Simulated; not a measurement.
# F6CrCs2, r2SCAN +U: a self-consistent calculation at fixed positions

Program: an electronic-structure code (development build), plane waves with its own PAW datasets. The cell is strained, with displaced atoms. It was generated, and needn't be a real material.

## Input

Lengths are in Å, energies in eV and positions fractional. Keys for the starting density, mixing and convergence are left out.

```yaml
crystal:
  lattice:
    - [-0.002741, 4.539878, 4.454433]
    - [4.492317, 0.008634, 4.443058]
    - [4.510407, 4.546593, -0.009456]
  atoms:
    - { symbol: F, position: [0.808544, 0.231964, 0.154986], spin: 0.0 }
    - { symbol: F, position: [0.148354, 0.841225, 0.197162], spin: 0.0 }
    - { symbol: F, position: [0.152225, 0.83978, 0.804595], spin: 0.0 }
    - { symbol: F, position: [0.762667, 0.206811, 0.798652], spin: 0.0 }
    - { symbol: F, position: [0.210623, 0.184714, 0.792661], spin: 0.0 }
    - { symbol: F, position: [0.809752, 0.794382, 0.224745], spin: 0.0 }
    - { symbol: Cr, position: [0.002017, 0.023149, 0.003018], spin: 3.0 }
    - { symbol: Cs, position: [0.234952, 0.243212, 0.220229], spin: 0.0 }
    - { symbol: Cs, position: [0.772451, 0.74138, 0.743114], spin: 0.0 }
kpoints:
  mp_grid: { grid: [4, 4, 4], shift: [0.0, 0.0, 0.0] }
magnetization:
  spin_polarized: true
scf:
  occupations: { method: fermi_dirac }
hamiltonian:
  pseudopotentials: { kind: paw }
  xc: r2scan
  hubbard:
    projectors: all-electron-ortho-atomic
    sites: [{ species: Cr, l: d, u_eff: 5.52 }]
    double_counting: amf
basis:
  ecutwfc: 500
```

## Result

- Free energy: -19622.0435 eV per cell, -2180.2271 eV per atom (its zero depends on the PAW datasets)
- Energy extrapolated to zero smearing: -19622.0435 eV per cell
- Valence electrons: 74
- k-points at the start of the run: 36
- Spin: collinear
- Total spin moment of the cell: about 2.0 μB

Electrons near each atom are the smooth valence density's integral over a sphere (radii in Å: F 0.96, Cr 1.40, Cs 1.40). The spheres may overlap, only waves up to 11 Å⁻¹ are summed, and the values aren't ionic charges. The spin moments are the program's own, from other spheres that don't overlap.

| Atom | Electrons | Spin moment, μB |
|---|---|---|
| F 1 | 6.87 | 0.06 |
| F 2 | 6.95 | 0.07 |
| F 3 | 6.80 | 0.04 |
| F 4 | 6.72 | 0.03 |
| F 5 | 6.86 | 0.10 |
| F 6 | 6.76 | 0.05 |
| Cr 7 | 17.57 | 1.19 |
| Cs 8 | 6.69 | 0.00 |
| Cs 9 | 6.69 | 0.00 |

Eigenvalues of the Hubbard occupation matrices (spin up; spin down):

- Cr 7 3d: 0.20 0.27 0.32 0.97 0.97; 0.18 0.18 0.25 0.33 0.34

Long-wave Fourier components of the smooth valence density, as its integral over the cell times exp(-iG·r), in electrons:

| h k l | d, Å | Re | Im |
|---|---|---|---|
| 0 0 1 | 5.207 | 25.2 | 0.67 |
| 1 0 0 | 5.197 | 27.5 | 1.82 |
| 1 1 1 | 5.192 | 22.2 | -1.76 |
| 0 1 0 | 5.179 | 25.4 | -3.21 |
| 1 0 1 | 4.539 | 16.2 | -2.51 |
| 0 1 1 | 4.503 | 17.1 | -4.26 |
| 1 1 0 | 4.453 | 15.4 | -1.63 |
| 1 1 2 | 3.202 | 9.30 | -4.07 |
| 1 -1 0 | 3.191 | 12.8 | -6.70 |
| 2 1 1 | 3.179 | 9.88 | -2.16 |
| 0 1 -1 | 3.178 | 8.66 | -5.32 |
| 1 0 -1 | 3.174 | 10.6 | 2.24 |
| 1 2 1 | 3.159 | 9.64 | -0.12 |
| 1 0 2 | 2.734 | 4.38 | -1.94 |

A later search on this cell and these settings reached a lower state, so the state above isn't the ground state.
